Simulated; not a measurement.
# Yb2F11Ba2Rb, r2SCAN: a self-consistent calculation at fixed positions

Program: an electronic-structure code (development build), plane waves with its own PAW datasets. The cell is a known structure type with other elements put in, at an estimated volume. It was generated, and needn't be a real material.

## Input

Lengths are in Å, energies in eV and positions fractional. Keys for the starting density, mixing and convergence are left out.

```yaml
crystal:
  lattice:
    - [0.0, 6.267397, 0.0]
    - [6.267397, 0.0, 0.0]
    - [3.133699, 3.133699, -7.813521]
  atoms:
    - { symbol: Yb, position: [0.6258, 0.6258, 0.7484], spin: 1.0 }
    - { symbol: Yb, position: [0.3742, 0.3742, 0.2516], spin: 1.0 }
    - { symbol: F, position: [0.5865, 0.5865, 0.269] }
    - { symbol: F, position: [0.5865, 0.1445, 0.269] }
    - { symbol: F, position: [0.1445, 0.1445, 0.269] }
    - { symbol: F, position: [0.1445, 0.5865, 0.269] }
    - { symbol: F, position: [0.4135, 0.8555, 0.731] }
    - { symbol: F, position: [0.4135, 0.4135, 0.731] }
    - { symbol: F, position: [0.8555, 0.4135, 0.731] }
    - { symbol: F, position: [0.8555, 0.8555, 0.731] }
    - { symbol: F, position: [0.2485, 0.2485, 0.503] }
    - { symbol: F, position: [0.7515, 0.7515, 0.497] }
    - { symbol: F, position: [0.5, 0.5, 0.0] }
    - { symbol: Ba, position: [0.75, 0.25, 0.5] }
    - { symbol: Ba, position: [0.25, 0.75, 0.5] }
    - { symbol: Rb, position: [0.0, 0.0, 0.0] }
kpoints:
  mp_grid: { grid: [3, 3, 3], shift: [0.0, 0.0, 0.5] }
magnetization:
  spin_polarized: true
scf:
  occupations: { method: fermi_dirac, width: 0.0277 }
hamiltonian:
  pseudopotentials: { kind: paw }
  xc: r2scan
basis:
  ecutwfc: 500
```

## Result

- Free energy: -51753.3234 eV per cell, -3234.5827 eV per atom (its zero depends on the PAW datasets)
- Energy extrapolated to zero smearing: -51753.3234 eV per cell
- Valence electrons: 154
- k-points at the start of the run: 14 (the crystal's symmetry wasn't imposed)
- Spin: collinear
- Total spin moment of the cell: about 2.0 μB

Electrons near each atom are the smooth valence density's integral over a sphere (radii in Å: Yb 1.40, F 0.96, Ba 1.40, Rb 1.40). The spheres may overlap, only waves up to 11 Å⁻¹ are summed, and the values aren't ionic charges. The spin moments are the program's own, from other spheres that don't overlap.

| Atom | Electrons | Spin moment, μB |
|---|---|---|
| Yb 1 | 23.22 | 0.96 |
| Yb 2 | 23.22 | 0.96 |
| F 3 | 6.80 | 0.01 |
| F 4 | 6.80 | 0.01 |
| F 5 | 6.80 | 0.01 |
| F 6 | 6.80 | 0.01 |
| F 7 | 6.80 | 0.01 |
| F 8 | 6.80 | 0.01 |
| F 9 | 6.80 | 0.01 |
| F 10 | 6.80 | 0.01 |
| F 11 | 6.80 | 0.01 |
| F 12 | 6.80 | 0.01 |
| F 13 | 6.89 | 0.01 |
| Ba 14 | 7.27 | 0.00 |
| Ba 15 | 7.27 | 0.00 |
| Rb 16 | 7.43 | 0.00 |

Long-wave Fourier components of the smooth valence density, as its integral over the cell times exp(-iG·r), in electrons:

| h k l | d, Å | Re | Im |
|---|---|---|---|
| 0 0 1 | 7.814 | -22.4 | 0.00 |
| 0 1 1 | 5.817 | -35.6 | 0.00 |
| 1 0 1 | 5.817 | -35.6 | 0.00 |
| 0 1 0 | 5.817 | -35.6 | 0.00 |
| 1 0 0 | 5.817 | -35.6 | 0.00 |
| 1 -1 0 | 4.432 | 54.6 | 0.00 |
| 1 1 1 | 4.432 | 54.6 | 0.00 |
| 0 1 2 | 4.006 | 33.3 | 0.00 |
| 1 0 2 | 4.006 | 33.3 | 0.00 |
| 0 1 -1 | 4.006 | 33.3 | 0.00 |
| 1 0 -1 | 4.006 | 33.3 | 0.00 |
| 0 0 2 | 3.907 | -51.5 | 0.00 |
| 1 1 2 | 3.855 | 8.51 | 0.00 |
| 1 -1 1 | 3.855 | 8.51 | 0.00 |

This state isn't known to be the ground state.
